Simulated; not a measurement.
# Ba2YCu4O8, a composed functional +U: a self-consistent calculation at fixed positions

Program: an electronic-structure code (development build), plane waves with its own PAW datasets. The cell is a slab in vacuum. It was generated, and needn't be a real material.

## Input

Lengths are in Å, energies in eV and positions fractional. Keys for the starting density, mixing and convergence are left out.

```yaml
crystal:
  lattice:
    - [13.829814, 0.0, 0.0]
    - [0.260265, -3.817894, 0.0]
    - [0.0, 0.0, 19.07518483]
  atoms:
    - { symbol: Ba, position: [0.29085, 0.379216, 0.5404946] }
    - { symbol: Ba, position: [0.740523, 0.638184, 0.55352045] }
    - { symbol: "Y", position: [0.990963, 0.547513, 0.55439488] }
    - { symbol: Cu, position: [0.426624, 0.807734, 0.44688959] }
    - { symbol: Cu, position: [0.574842, 0.214998, 0.45653547] }
    - { symbol: Cu, position: [0.129447, 0.952813, 0.4516586] }
    - { symbol: Cu, position: [0.873299, 0.04959, 0.4500703] }
    - { symbol: O, position: [0.279463, 0.834553, 0.44704603] }
    - { symbol: O, position: [0.702296, 0.170381, 0.44947335] }
    - { symbol: O, position: [0.095437, 0.958413, 0.5480104] }
    - { symbol: O, position: [0.904155, 0.03573, 0.5510075] }
    - { symbol: O, position: [0.114898, 0.481586, 0.44949806] }
    - { symbol: O, position: [0.888065, 0.578677, 0.45174753] }
    - { symbol: O, position: [0.429709, 0.299962, 0.44560512] }
    - { symbol: O, position: [0.559435, 0.719157, 0.45912171] }
kpoints:
  mp_grid: { grid: [2, 5, 1], shift: [0.0, 0.0, 0.0] }
magnetization:
  spin_polarized: false
scf:
  occupations: { method: fermi_dirac }
  lower_state_search: "off"
hamiltonian:
  pseudopotentials: { kind: paw }
  xc: { exchange: r2scan, correlation: pbesol }
  hubbard:
    projectors: all-electron-ortho-atomic
    sites: [{ species: Cu, l: d, u_eff: 1.29 }]
efield:
  axis: 3
  dipole_correction: true
basis:
  ecutwfc: 500
```

## Result

- Free energy: -46914.6073 eV per cell, -3127.6405 eV per atom (its zero depends on the PAW datasets)
- Energy extrapolated to zero smearing: -46914.5151 eV per cell
- Valence electrons: 155
- k-points at the start of the run: 6
- Spin: not polarised

Electrons near each atom are the smooth valence density's integral over a sphere (radii in Å: Ba 1.40, Y 1.40, Cu 1.40, O 0.95). The spheres may overlap, only waves up to 11 Å⁻¹ are summed, and the values aren't ionic charges.

| Atom | Electrons |
|---|---|
| Ba 1 | 7.40 |
| Ba 2 | 7.35 |
| Y 3 | 8.91 |
| Cu 4 | 19.20 |
| Cu 5 | 19.34 |
| Cu 6 | 18.97 |
| Cu 7 | 18.85 |
| O 8 | 5.59 |
| O 9 | 5.60 |
| O 10 | 5.67 |
| O 11 | 5.73 |
| O 12 | 5.61 |
| O 13 | 5.67 |
| O 14 | 5.67 |
| O 15 | 5.66 |

Eigenvalues of the Hubbard occupation matrices (for one spin):

- Cu 4 3d: 0.71 0.96 0.99 0.99 0.99
- Cu 5 3d: 0.69 0.96 0.99 0.99 0.99
- Cu 6 3d: 0.72 0.96 0.98 0.99 0.99
- Cu 7 3d: 0.77 0.97 0.99 0.99 0.99

Long-wave Fourier components of the smooth valence density, as its integral over the cell times exp(-iG·r), in electrons:

| h k l | d, Å | Re | Im |
|---|---|---|---|
| 0 0 1 | 19.075 | -146 | -21.2 |
| 1 0 0 | 13.798 | 5.19 | 0.19 |
| 1 0 1 | 11.180 | -6.57 | 9.04 |
| 1 0 -1 | 11.180 | -2.71 | -9.31 |
| 0 0 2 | 9.538 | 121 | 40.3 |
| 1 0 2 | 7.846 | 6.32 | -16.8 |
| 1 0 -2 | 7.846 | -0.04 | 16.9 |
| 2 0 0 | 6.899 | 17.9 | 3.04 |
| 2 0 1 | 6.488 | -17.1 | -7.61 |
| 2 0 -1 | 6.488 | -17.0 | 2.70 |
| 0 0 3 | 6.358 | -84.4 | -55.2 |
| 1 0 3 | 5.775 | -4.57 | 21.8 |
| 1 0 -3 | 5.775 | 2.34 | -22.1 |
| 2 0 2 | 5.590 | 14.9 | 10.4 |

This state isn't known to be the ground state.
